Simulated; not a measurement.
# Rh2MnSn, PBE: a self-consistent calculation at fixed positions

Program: an electronic-structure code (development build), plane waves with its own PAW datasets. The cell matches entry 1522970 of the Crystallography Open Database, at 1.043 times its volume per atom.

## Input

Lengths are in Å, energies in eV and positions fractional. Keys for the starting density, mixing and convergence are left out.

```yaml
crystal:
  lattice:
    - [0.0, 3.170182, 3.170182]
    - [3.170182, 0.0, 3.170182]
    - [3.170182, 3.170182, 0.0]
  atoms:
    - { symbol: Rh, position: [0.25, 0.25, 0.25] }
    - { symbol: Rh, position: [0.75, 0.75, 0.75] }
    - { symbol: Mn, position: [0.0, 0.0, 0.0] }
    - { symbol: Sn, position: [0.5, 0.5, 0.5] }
kpoints:
  mp_grid: { grid: [5, 5, 5], shift: [0.0, 0.0, 0.0] }
magnetization:
  spin_polarized: false
scf:
  occupations: { method: fermi_dirac }
  lower_state_search: "off"
hamiltonian:
  pseudopotentials: { kind: paw }
  xc: pbe
basis:
  ecutwfc: 420
```

## Result

- Free energy: -22728.5054 eV per cell, -5682.1263 eV per atom (its zero depends on the PAW datasets)
- Energy extrapolated to zero smearing: -22728.3077 eV per cell
- Valence electrons: 63
- k-points at the start of the run: 10
- Spin: not polarised

Electrons near each atom are the smooth valence density's integral over a sphere (radii in Å: Rh 1.40, Mn 1.40, Sn 1.40). The spheres may overlap, only waves up to 11 Å⁻¹ are summed, and the values aren't ionic charges.

| Atom | Electrons |
|---|---|
| Rh 1 | 16.26 |
| Rh 2 | 16.26 |
| Mn 3 | 14.35 |
| Sn 4 | 12.43 |

Long-wave Fourier components of the smooth valence density, as its integral over the cell times exp(-iG·r), in electrons:

| h k l | d, Å | Re | Im |
|---|---|---|---|
| 0 0 1 | 3.661 | 2.11 | 0.00 |
| 0 1 0 | 3.661 | 2.11 | 0.00 |
| 1 0 0 | 3.661 | 2.11 | 0.00 |
| 1 1 1 | 3.661 | 2.11 | 0.00 |
| 0 1 1 | 3.170 | -3.16 | 0.00 |
| 1 0 1 | 3.170 | -3.16 | 0.00 |
| 1 1 0 | 3.170 | -3.16 | 0.00 |
| 0 1 -1 | 2.242 | 30.0 | 0.00 |
| 1 0 -1 | 2.242 | 30.0 | 0.00 |
| 1 1 2 | 2.242 | 30.0 | 0.00 |
| 1 2 1 | 2.242 | 30.0 | 0.00 |
| 1 -1 0 | 2.242 | 30.0 | 0.00 |
| 2 1 1 | 2.242 | 30.0 | 0.00 |
| 0 1 2 | 1.912 | 2.23 | 0.00 |

This state isn't known to be the ground state.
